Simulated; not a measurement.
# Nb3Ge3Mn3, PBE: a self-consistent calculation at fixed positions

Program: an electronic-structure code (development build), plane waves with its own PAW datasets. The cell is a crystal's, with a point defect. It was generated, and needn't be a real material.

## Input

Lengths are in Å, energies in eV and positions fractional. Keys for the starting density, mixing and convergence are left out.

```yaml
crystal:
  lattice:
    - [6.622986, -0.000169, -0.003567]
    - [-3.311639, 5.743522, 0.003141]
    - [-0.001981, 0.00087, 3.690458]
  atoms:
    - { symbol: Nb, position: [0.583253, 0.003599, 0.515289] }
    - { symbol: Ge, position: [0.418562, 0.420964, 0.506994] }
    - { symbol: Nb, position: [0.993018, 0.581978, 0.50827] }
    - { symbol: Mn, position: [0.242769, 0.000196, 0.018156] }
    - { symbol: Mn, position: [0.755312, 0.748179, 0.002308] }
    - { symbol: Mn, position: [0.998978, 0.253874, 0.003685] }
    - { symbol: Ge, position: [0.333074, 0.658304, 0.999502] }
    - { symbol: Ge, position: [0.673291, 0.33688, 0.002802] }
    - { symbol: Nb, position: [0.998941, 0.003912, 0.502021] }
kpoints:
  mp_grid: { grid: [3, 3, 5], shift: [0.0, 0.5, 0.5] }
magnetization:
  spin_polarized: false
scf:
  occupations: { method: gaussian, width: 0.0357 }
  lower_state_search: "off"
hamiltonian:
  pseudopotentials: { kind: paw }
  xc: pbe
basis:
  ecutwfc: 420
```

## Result

- Free energy: -38236.6694 eV per cell, -4248.5188 eV per atom (its zero depends on the PAW datasets)
- Energy extrapolated to zero smearing: -38236.6660 eV per cell
- Valence electrons: 126
- k-points at the start of the run: 23
- Spin: not polarised

Electrons near each atom are the smooth valence density's integral over a sphere (radii in Å: Nb 1.40, Ge 1.40, Mn 1.40). The spheres may overlap, only waves up to 11 Å⁻¹ are summed, and the values aren't ionic charges.

| Atom | Electrons |
|---|---|
| Nb 1 | 11.26 |
| Ge 2 | 12.92 |
| Nb 3 | 11.32 |
| Mn 4 | 14.77 |
| Mn 5 | 14.79 |
| Mn 6 | 14.85 |
| Ge 7 | 13.37 |
| Ge 8 | 13.44 |
| Nb 9 | 11.87 |

Long-wave Fourier components of the smooth valence density, as its integral over the cell times exp(-iG·r), in electrons:

| h k l | d, Å | Re | Im |
|---|---|---|---|
| 0 1 0 | 5.743 | 0.98 | -1.33 |
| 1 -1 0 | 5.738 | 6.25 | -0.19 |
| 1 0 0 | 5.737 | 3.94 | 0.18 |
| 0 0 1 | 3.691 | 21.0 | -0.12 |
| 1 -2 0 | 3.315 | 4.67 | -8.63 |
| 1 1 0 | 3.315 | 9.63 | -6.19 |
| 2 -1 0 | 3.312 | 6.32 | 4.48 |
| 1 -1 -1 | 3.106 | -2.32 | 0.46 |
| 0 1 1 | 3.105 | 0.14 | 0.31 |
| 1 0 -1 | 3.105 | 3.57 | 2.04 |
| 0 1 -1 | 3.104 | 0.60 | 2.46 |
| 1 0 1 | 3.103 | 1.51 | 0.53 |
| 1 -1 1 | 3.102 | -4.91 | -0.58 |
| 0 2 0 | 2.872 | 2.96 | 1.82 |

This state isn't known to be the ground state.
